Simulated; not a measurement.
# Ba2Mn2O4, RPBE with spin-orbit coupling: a self-consistent calculation at fixed positions

Program: an electronic-structure code (development build), plane waves with its own PAW datasets. The cell is a known structure type with other elements put in, at an estimated volume. It was generated, and needn't be a real material.

## Input

Lengths are in Å, energies in eV and positions fractional. Keys for the starting density, mixing and convergence are left out.

```yaml
crystal:
  lattice:
    - [5.32523381, 0.0, 0.0]
    - [0.0, 3.26541128, 0.0]
    - [0.0, 0.0, 6.69072867]
  atoms:
    - { symbol: Ba, position: [0.25, 0.25, 0.083] }
    - { symbol: Ba, position: [0.75, 0.75, 0.917] }
    - { symbol: Mn, position: [0.25, 0.25, 0.631], spin: 4.5, spin_axis: [0.0, 0.0, 1.0] }
    - { symbol: Mn, position: [0.75, 0.75, 0.369], spin: -4.5, spin_axis: [0.0, 0.0, 1.0] }
    - { symbol: O, position: [0.75, 0.25, 0.141] }
    - { symbol: O, position: [0.25, 0.75, 0.859] }
    - { symbol: O, position: [0.75, 0.25, 0.612] }
    - { symbol: O, position: [0.25, 0.75, 0.388] }
kpoints:
  mp_grid: { grid: [4, 6, 3], shift: [0.0, 0.0, 0.5] }
magnetization:
  noncollinear: true
  spin_orbit: true
scf:
  occupations: { method: fermi_dirac, width: 0.0672 }
hamiltonian:
  pseudopotentials: { kind: paw_fr }
  xc: rpbe
basis:
  ecutwfc: 420
```

## Result

- Free energy: -22011.8351 eV per cell, -2751.4794 eV per atom (its zero depends on the PAW datasets)
- Energy extrapolated to zero smearing: -22011.8344 eV per cell
- Valence electrons: 74
- k-points at the start of the run: 26
- Spin: spinor wavefunctions
- Total spin moment of the cell: about (0.0, 0.0, 0.0) μB

Electrons near each atom are the smooth valence density's integral over a sphere (radii in Å: Ba 1.40, Mn 1.40, O 0.95). The spheres may overlap, only waves up to 11 Å⁻¹ are summed, and the values aren't ionic charges. The spin moments are the program's own, under a smooth weight round each atom that overlaps its neighbours', so an atom can show some of a neighbour's spin and they needn't add up to the total.

| Atom | Electrons | Spin moment (x, y, z), μB |
|---|---|---|
| Ba 1 | 7.80 | 0.00, 0.00, 0.02 |
| Ba 2 | 7.80 | 0.00, 0.00, -0.02 |
| Mn 3 | 13.86 | 0.00, 0.00, 4.17 |
| Mn 4 | 13.86 | 0.00, 0.00, -4.17 |
| O 5 | 5.80 | 0.00, 0.00, -0.21 |
| O 6 | 5.80 | 0.00, 0.00, 0.21 |
| O 7 | 5.57 | 0.00, 0.00, -0.11 |
| O 8 | 5.57 | 0.00, 0.00, 0.11 |

Long-wave Fourier components of the smooth valence density, as its integral over the cell times exp(-iG·r), in electrons:

| h k l | d, Å | Re | Im |
|---|---|---|---|
| 0 0 1 | 6.691 | -6.55 | 0.00 |
| 1 0 1 | 4.167 | 13.4 | 0.00 |
| 1 0 -1 | 4.167 | -13.4 | 0.00 |
| 0 0 2 | 3.345 | 2.22 | 0.00 |
| 0 1 1 | 2.935 | 10.4 | 0.00 |
| 0 1 -1 | 2.935 | -10.4 | 0.00 |
| 1 0 2 | 2.833 | -8.01 | 0.00 |
| 1 0 -2 | 2.833 | 8.01 | 0.00 |
| 1 1 0 | 2.784 | -8.46 | 0.00 |
| 1 -1 0 | 2.784 | 8.46 | 0.00 |
| 2 0 0 | 2.663 | -41.5 | 0.00 |
| 1 1 1 | 2.570 | 7.45 | 0.00 |
| 1 1 -1 | 2.570 | 7.45 | 0.00 |
| 1 -1 1 | 2.570 | -7.45 | 0.00 |

This state isn't known to be the ground state.
